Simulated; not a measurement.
# Ca3NP, PBE: a self-consistent calculation at fixed positions

Program: an electronic-structure code (development build), plane waves with its own PAW datasets. The cell is disordered. It was generated, and needn't be a real material.

## Input

Lengths are in Å, energies in eV and positions fractional. Keys for the starting density, mixing and convergence are left out.

```yaml
crystal:
  lattice:
    - [5.670508, 0.080366, -0.058908]
    - [0.338352, 4.304337, -0.187474]
    - [0.371462, 0.403942, 4.453579]
  atoms:
    - { symbol: Ca, position: [0.981764, 0.540294, 0.521416] }
    - { symbol: Ca, position: [0.237673, 0.023643, 0.142206] }
    - { symbol: Ca, position: [0.599775, 0.089437, 0.613919] }
    - { symbol: "N", position: [0.288431, 0.532396, 0.882022] }
    - { symbol: P, position: [0.683788, 0.551323, 0.025468] }
kpoints:
  mp_grid: { grid: [3, 4, 4], shift: [0.5, 0.0, 0.0] }
magnetization:
  spin_polarized: false
scf:
  occupations: { method: fermi_dirac }
  lower_state_search: "off"
hamiltonian:
  pseudopotentials: { kind: paw }
  xc: pbe
basis:
  ecutwfc: 420
```

## Result

- Free energy: -6590.6711 eV per cell, -1318.1342 eV per atom (its zero depends on the PAW datasets)
- Energy extrapolated to zero smearing: -6590.6342 eV per cell
- Valence electrons: 40
- k-points at the start of the run: 26
- Spin: not polarised

Electrons near each atom are the smooth valence density's integral over a sphere (radii in Å: Ca 1.40, N 1.02, P 1.39). The spheres may overlap, only waves up to 11 Å⁻¹ are summed, and the values aren't ionic charges.

| Atom | Electrons |
|---|---|
| Ca 1 | 8.63 |
| Ca 2 | 8.56 |
| Ca 3 | 8.53 |
| N 4 | 4.54 |
| P 5 | 4.37 |

Long-wave Fourier components of the smooth valence density, as its integral over the cell times exp(-iG·r), in electrons:

| h k l | d, Å | Re | Im |
|---|---|---|---|
| 1 0 0 | 5.633 | -0.41 | -3.31 |
| 0 0 1 | 4.470 | -1.75 | 2.63 |
| 0 1 0 | 4.298 | -0.95 | -1.22 |
| 1 0 1 | 3.626 | -8.44 | -11.5 |
| 1 1 0 | 3.575 | -7.18 | 1.46 |
| 1 0 -1 | 3.389 | 0.73 | -4.68 |
| 1 -1 0 | 3.279 | -8.62 | -5.51 |
| 0 1 1 | 3.173 | 1.83 | -2.54 |
| 0 1 -1 | 3.029 | 0.38 | 5.39 |
| 1 1 1 | 2.912 | -2.27 | -8.20 |
| 2 0 0 | 2.817 | -2.48 | -4.33 |
| 1 1 -1 | 2.686 | 16.4 | -5.81 |
| 1 -1 1 | 2.650 | 4.02 | -5.07 |
| 1 -1 -1 | 2.638 | 15.7 | 4.59 |

This state isn't known to be the ground state.
